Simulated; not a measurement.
# Co6Ga8, r2SCAN: a self-consistent calculation at fixed positions

Program: an electronic-structure code (development build), plane waves with its own PAW datasets. The cell is a known structure type with other elements put in, at an estimated volume. It was generated, and needn't be a real material.

## Input

Lengths are in Å, energies in eV and positions fractional. Keys for the starting density, mixing and convergence are left out.

```yaml
crystal:
  lattice:
    - [0.0, 4.80459226, 4.80459226]
    - [4.80459226, 0.0, 4.80459226]
    - [4.80459226, 4.80459226, 0.0]
  atoms:
    - { symbol: Co, position: [0.125, 0.125, 0.125] }
    - { symbol: Co, position: [0.875, 0.875, 0.875] }
    - { symbol: Co, position: [0.5, 0.5, 0.5] }
    - { symbol: Co, position: [0.0, 0.5, 0.5] }
    - { symbol: Co, position: [0.5, 0.5, 0.0] }
    - { symbol: Co, position: [0.5, 0.0, 0.5] }
    - { symbol: Ga, position: [0.2627, 0.2627, 0.2627] }
    - { symbol: Ga, position: [0.2881, 0.7373, 0.7373] }
    - { symbol: Ga, position: [0.2627, 0.2627, 0.7119] }
    - { symbol: Ga, position: [0.7373, 0.2881, 0.7373] }
    - { symbol: Ga, position: [0.7119, 0.2627, 0.2627] }
    - { symbol: Ga, position: [0.7373, 0.7373, 0.7373] }
    - { symbol: Ga, position: [0.2627, 0.7119, 0.2627] }
    - { symbol: Ga, position: [0.7373, 0.7373, 0.2881] }
kpoints:
  mp_grid: { grid: [3, 3, 3], shift: [0.0, 0.0, 0.0] }
magnetization:
  spin_polarized: false
scf:
  occupations: { method: gaussian, width: 0.0156 }
  lower_state_search: "off"
hamiltonian:
  pseudopotentials: { kind: paw }
  xc: r2scan
basis:
  ecutwfc: 500
```

## Result

- Free energy: -61102.4814 eV per cell, -4364.4630 eV per atom (its zero depends on the PAW datasets)
- Energy extrapolated to zero smearing: -61102.4796 eV per cell
- Valence electrons: 206
- k-points at the start of the run: 4
- Spin: not polarised

Electrons near each atom are the smooth valence density's integral over a sphere (radii in Å: Co 1.39, Ga 1.40). The spheres may overlap, only waves up to 11 Å⁻¹ are summed, and the values aren't ionic charges.

| Atom | Electrons |
|---|---|
| Co 1 | 16.66 |
| Co 2 | 16.66 |
| Co 3 | 17.12 |
| Co 4 | 17.12 |
| Co 5 | 17.12 |
| Co 6 | 17.12 |
| Ga 7 | 12.34 |
| Ga 8 | 12.34 |
| Ga 9 | 12.34 |
| Ga 10 | 12.34 |
| Ga 11 | 12.34 |
| Ga 12 | 12.34 |
| Ga 13 | 12.34 |
| Ga 14 | 12.34 |

Long-wave Fourier components of the smooth valence density, as its integral over the cell times exp(-iG·r), in electrons:

| h k l | d, Å | Re | Im |
|---|---|---|---|
| 0 0 1 | 5.548 | -20.0 | 0.00 |
| 0 1 0 | 5.548 | -20.0 | 0.00 |
| 1 0 0 | 5.548 | -20.0 | 0.00 |
| 1 1 1 | 5.548 | 20.0 | 0.00 |
| 0 1 -1 | 3.397 | 28.7 | 0.00 |
| 1 0 -1 | 3.397 | 28.7 | 0.00 |
| 1 1 2 | 3.397 | -28.7 | 0.00 |
| 1 -1 0 | 3.397 | 28.7 | 0.00 |
| 1 2 1 | 3.397 | -28.7 | 0.00 |
| 2 1 1 | 3.397 | -28.7 | 0.00 |
| 0 1 2 | 2.897 | -39.5 | 0.00 |
| 0 2 1 | 2.897 | -39.5 | 0.00 |
| 1 0 2 | 2.897 | -39.5 | 0.00 |
| 1 1 -1 | 2.897 | 39.5 | 0.00 |

This state isn't known to be the ground state.
